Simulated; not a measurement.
# TiF6O2, LDA +U: a self-consistent calculation at fixed positions

Program: an electronic-structure code (development build), plane waves with its own PAW datasets. The cell is a known structure type with other elements put in, at an estimated volume. It was generated, and needn't be a real material.

## Input

Lengths are in Å, energies in eV and positions fractional. Keys for the starting density, mixing and convergence are left out.

```yaml
crystal:
  lattice:
    - [4.97383577, 0.0, 0.0]
    - [1.06181385, 4.91358381, 0.0]
    - [0.03021719, 1.00330356, 4.93227755]
  atoms:
    - { symbol: Ti, position: [0.0, 0.0, 0.0], spin: 1.0 }
    - { symbol: F, position: [0.08929, 0.23128, 0.68493] }
    - { symbol: F, position: [0.91071, 0.76872, 0.31507] }
    - { symbol: O, position: [0.5379, 0.57518, 0.55197] }
    - { symbol: O, position: [0.4621, 0.42482, 0.44803] }
    - { symbol: F, position: [0.22848, 0.6859, 0.90448] }
    - { symbol: F, position: [0.77152, 0.3141, 0.09552] }
    - { symbol: F, position: [0.29551, 0.05159, 0.19543] }
    - { symbol: F, position: [0.70449, 0.94841, 0.80457] }
kpoints:
  mp_grid: { grid: [4, 4, 4], shift: [0.0, 0.5, 0.0] }
magnetization:
  spin_polarized: true
scf:
  occupations: { method: fermi_dirac }
  lower_state_search: "off"
hamiltonian:
  pseudopotentials: { kind: paw }
  xc: lda
  hubbard:
    projectors: all-electron-ortho-atomic
    sites: [{ species: Ti, l: d, u_eff: 6.19 }]
basis:
  ecutwfc: 420
```

## Result

- Free energy: -8312.3154 eV per cell, -923.5906 eV per atom (its zero depends on the PAW datasets)
- Energy extrapolated to zero smearing: -8312.2084 eV per cell
- Valence electrons: 66
- k-points at the start of the run: 32
- Spin: collinear
- Total spin moment of the cell: about 0.1 μB

Electrons near each atom are the smooth valence density's integral over a sphere (radii in Å: Ti 1.40, F 0.96, O 0.95). The spheres may overlap, only waves up to 11 Å⁻¹ are summed, and the values aren't ionic charges. The spin moments are the program's own, from other spheres that don't overlap.

| Atom | Electrons | Spin moment, μB |
|---|---|---|
| Ti 1 | 12.26 | 0.02 |
| F 2 | 6.62 | -0.12 |
| F 3 | 6.62 | -0.12 |
| O 4 | 5.99 | 0.22 |
| O 5 | 5.99 | 0.22 |
| F 6 | 6.61 | -0.11 |
| F 7 | 6.61 | -0.11 |
| F 8 | 6.63 | -0.13 |
| F 9 | 6.63 | -0.13 |

Eigenvalues of the Hubbard occupation matrices (spin up; spin down):

- Ti 1 3d: 0.14 0.14 0.15 0.26 0.27; 0.13 0.13 0.14 0.25 0.26

Long-wave Fourier components of the smooth valence density, as its integral over the cell times exp(-iG·r), in electrons:

| h k l | d, Å | Re | Im |
|---|---|---|---|
| 0 0 1 | 4.932 | 9.52 | 0.00 |
| 1 0 0 | 4.858 | 8.40 | 0.00 |
| 0 1 0 | 4.815 | 8.89 | 0.00 |
| 1 1 0 | 3.858 | 13.4 | 0.00 |
| 0 1 1 | 3.850 | 15.0 | 0.00 |
| 1 0 -1 | 3.527 | 11.2 | 0.00 |
| 1 0 1 | 3.399 | 12.9 | 0.00 |
| 1 1 1 | 3.252 | 8.31 | 0.00 |
| 0 1 -1 | 3.146 | 13.9 | 0.00 |
| 1 -1 0 | 3.104 | 11.9 | 0.00 |
| 1 1 -1 | 2.863 | 9.17 | 0.00 |
| 1 -1 -1 | 2.828 | 8.20 | 0.00 |
| 0 0 2 | 2.466 | 1.01 | 0.00 |
| 1 -1 1 | 2.463 | -28.1 | 0.00 |

This state isn't known to be the ground state.
